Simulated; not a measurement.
# H4O8S2, r2SCAN: a self-consistent calculation at fixed positions

Program: an electronic-structure code (development build), plane waves with its own PAW datasets. The cell matches entry 1535480 of the Crystallography Open Database, at 1.047 times its volume per atom.

## Input

Lengths are in Å, energies in eV and positions fractional. Keys for the starting density, mixing and convergence are left out.

```yaml
crystal:
  lattice:
    - [4.12819416, 2.42040832, 0.0]
    - [4.12819416, -2.42040832, 0.0]
    - [3.15324782, 0.0, -8.17990681]
  atoms:
    - { symbol: H, position: [0.206, 0.514, 0.626] }
    - { symbol: H, position: [0.486, 0.794, 0.874] }
    - { symbol: H, position: [0.794, 0.486, 0.374] }
    - { symbol: H, position: [0.514, 0.206, 0.126] }
    - { symbol: O, position: [0.079, 0.257, 0.674] }
    - { symbol: O, position: [0.743, 0.921, 0.826] }
    - { symbol: O, position: [0.921, 0.743, 0.326] }
    - { symbol: O, position: [0.257, 0.079, 0.174] }
    - { symbol: O, position: [0.257, 0.697, 0.625] }
    - { symbol: O, position: [0.303, 0.743, 0.875] }
    - { symbol: O, position: [0.743, 0.303, 0.375] }
    - { symbol: O, position: [0.697, 0.257, 0.125] }
    - { symbol: S, position: [0.028, 0.972, 0.75] }
    - { symbol: S, position: [0.972, 0.028, 0.25] }
kpoints:
  mp_grid: { grid: [5, 5, 3], shift: [0.0, 0.0, 0.0] }
magnetization:
  spin_polarized: false
scf:
  occupations: { method: fermi_dirac }
  lower_state_search: "off"
hamiltonian:
  pseudopotentials: { kind: paw }
  xc: r2scan
basis:
  ecutwfc: 500
```

## Result

- Free energy: -6416.7234 eV per cell, -458.3374 eV per atom (its zero depends on the PAW datasets)
- Energy extrapolated to zero smearing: -6416.7234 eV per cell
- Valence electrons: 64
- k-points at the start of the run: 24
- Spin: not polarised

Electrons near each atom are the smooth valence density's integral over a sphere (radii in Å: H 0.66, O 0.95, S 1.32). The spheres may overlap, only waves up to 11 Å⁻¹ are summed, and the values aren't ionic charges.

| Atom | Electrons |
|---|---|
| H 1 | 0.93 |
| H 2 | 0.93 |
| H 3 | 0.93 |
| H 4 | 0.93 |
| O 5 | 5.98 |
| O 6 | 5.98 |
| O 7 | 5.98 |
| O 8 | 5.98 |
| O 9 | 5.89 |
| O 10 | 5.89 |
| O 11 | 5.89 |
| O 12 | 5.89 |
| S 13 | 9.00 |
| S 14 | 9.00 |

Long-wave Fourier components of the smooth valence density, as its integral over the cell times exp(-iG·r), in electrons:

| h k l | d, Å | Re | Im |
|---|---|---|---|
| 0 1 0 | 4.099 | 10.4 | 0.00 |
| 1 0 0 | 4.099 | 10.4 | 0.00 |
| 0 0 2 | 4.090 | -18.5 | 0.00 |
| 0 1 1 | 3.982 | -4.01 | 0.00 |
| 1 0 1 | 3.982 | 4.01 | 0.00 |
| 1 1 0 | 3.852 | 15.0 | 0.00 |
| 1 1 2 | 3.502 | -5.71 | 0.00 |
| 0 1 -1 | 3.412 | 17.4 | 0.00 |
| 1 0 -1 | 3.412 | -17.4 | 0.00 |
| 0 1 2 | 3.220 | -21.6 | 0.00 |
| 1 0 2 | 3.220 | -21.6 | 0.00 |
| 0 1 -2 | 2.652 | 3.66 | 0.00 |
| 1 0 -2 | 2.652 | 3.66 | 0.00 |
| 0 1 3 | 2.502 | -20.8 | 0.00 |

This state isn't known to be the ground state.
